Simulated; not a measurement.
# S8Tl4Mg2P2, PBE: a self-consistent calculation at fixed positions

Program: an electronic-structure code (development build), plane waves with its own PAW datasets. The cell is a known structure type with other elements put in, then strained and with its atoms displaced. It was generated, and needn't be a real material.

## Input

Lengths are in Å, energies in eV and positions fractional. Keys for the starting density, mixing and convergence are left out.

```yaml
crystal:
  lattice:
    - [6.482907, -0.018582, -0.011062]
    - [-0.019186, 6.666713, 0.011163]
    - [-0.633648, 0.017124, 9.064389]
  atoms:
    - { symbol: S, position: [0.879433, 0.489326, 0.223305] }
    - { symbol: S, position: [0.123224, 0.996567, 0.772127] }
    - { symbol: S, position: [0.12897, 0.522336, 0.764187] }
    - { symbol: S, position: [0.877396, 0.012095, 0.224891] }
    - { symbol: Tl, position: [0.423812, 0.247449, 0.148905] }
    - { symbol: Tl, position: [0.569303, 0.738242, 0.845928] }
    - { symbol: S, position: [0.302876, 0.249544, 0.509324] }
    - { symbol: S, position: [0.693147, 0.748297, 0.494861] }
    - { symbol: Mg, position: [0.000896, 0.496847, 0.00437] }
    - { symbol: Mg, position: [0.0041, 0.005351, 0.99911] }
    - { symbol: P, position: [0.286976, 0.24568, 0.734052] }
    - { symbol: P, position: [0.711054, 0.73617, 0.269294] }
    - { symbol: Tl, position: [0.789112, 0.24751, 0.549698] }
    - { symbol: Tl, position: [0.220948, 0.744524, 0.461256] }
    - { symbol: S, position: [0.557463, 0.256853, 0.848889] }
    - { symbol: S, position: [0.432678, 0.739518, 0.146286] }
kpoints:
  mp_grid: { grid: [3, 3, 2], shift: [0.0, 0.5, 0.0] }
magnetization:
  spin_polarized: false
scf:
  occupations: { method: fermi_dirac, width: 0.0584 }
  lower_state_search: "off"
hamiltonian:
  pseudopotentials: { kind: paw }
  xc: pbe
basis:
  ecutwfc: 420
```

## Result

- Free energy: -58357.0688 eV per cell, -3647.3168 eV per atom (its zero depends on the PAW datasets)
- Energy extrapolated to zero smearing: -58357.0343 eV per cell
- Valence electrons: 130
- k-points at the start of the run: 10
- Spin: not polarised

Electrons near each atom are the smooth valence density's integral over a sphere (radii in Å: S 1.32, Tl 1.40, Mg 1.40, P 1.39). The spheres may overlap, only waves up to 11 Å⁻¹ are summed, and the values aren't ionic charges.

| Atom | Electrons |
|---|---|
| S 1 | 5.54 |
| S 2 | 5.56 |
| S 3 | 5.39 |
| S 4 | 5.39 |
| Tl 5 | 11.17 |
| Tl 6 | 11.16 |
| S 7 | 5.39 |
| S 8 | 5.38 |
| Mg 9 | 9.14 |
| Mg 10 | 9.17 |
| P 11 | 5.65 |
| P 12 | 5.41 |
| Tl 13 | 11.14 |
| Tl 14 | 11.15 |
| S 15 | 5.51 |
| S 16 | 5.42 |

Long-wave Fourier components of the smooth valence density, as its integral over the cell times exp(-iG·r), in electrons:

| h k l | d, Å | Re | Im |
|---|---|---|---|
| 0 0 1 | 9.063 | 7.20 | 1.08 |
| 0 1 0 | 6.667 | -1.64 | -0.48 |
| 1 0 0 | 6.466 | 2.56 | -1.42 |
| 1 0 -1 | 5.451 | -2.16 | 0.30 |
| 0 1 1 | 5.379 | 2.11 | -0.88 |
| 0 1 -1 | 5.362 | -2.48 | -1.07 |
| 1 0 1 | 5.095 | 6.41 | -0.77 |
| 1 -1 0 | 4.654 | 0.67 | 0.94 |
| 1 1 0 | 4.629 | 1.47 | -1.49 |
| 0 0 2 | 4.532 | 10.3 | -2.72 |
| 1 -1 -1 | 4.234 | 18.7 | -1.37 |
| 1 1 -1 | 4.206 | -17.6 | -2.02 |
| 1 -1 1 | 4.053 | 6.26 | -0.66 |
| 1 1 1 | 4.043 | -4.76 | 0.82 |

This state isn't known to be the ground state.
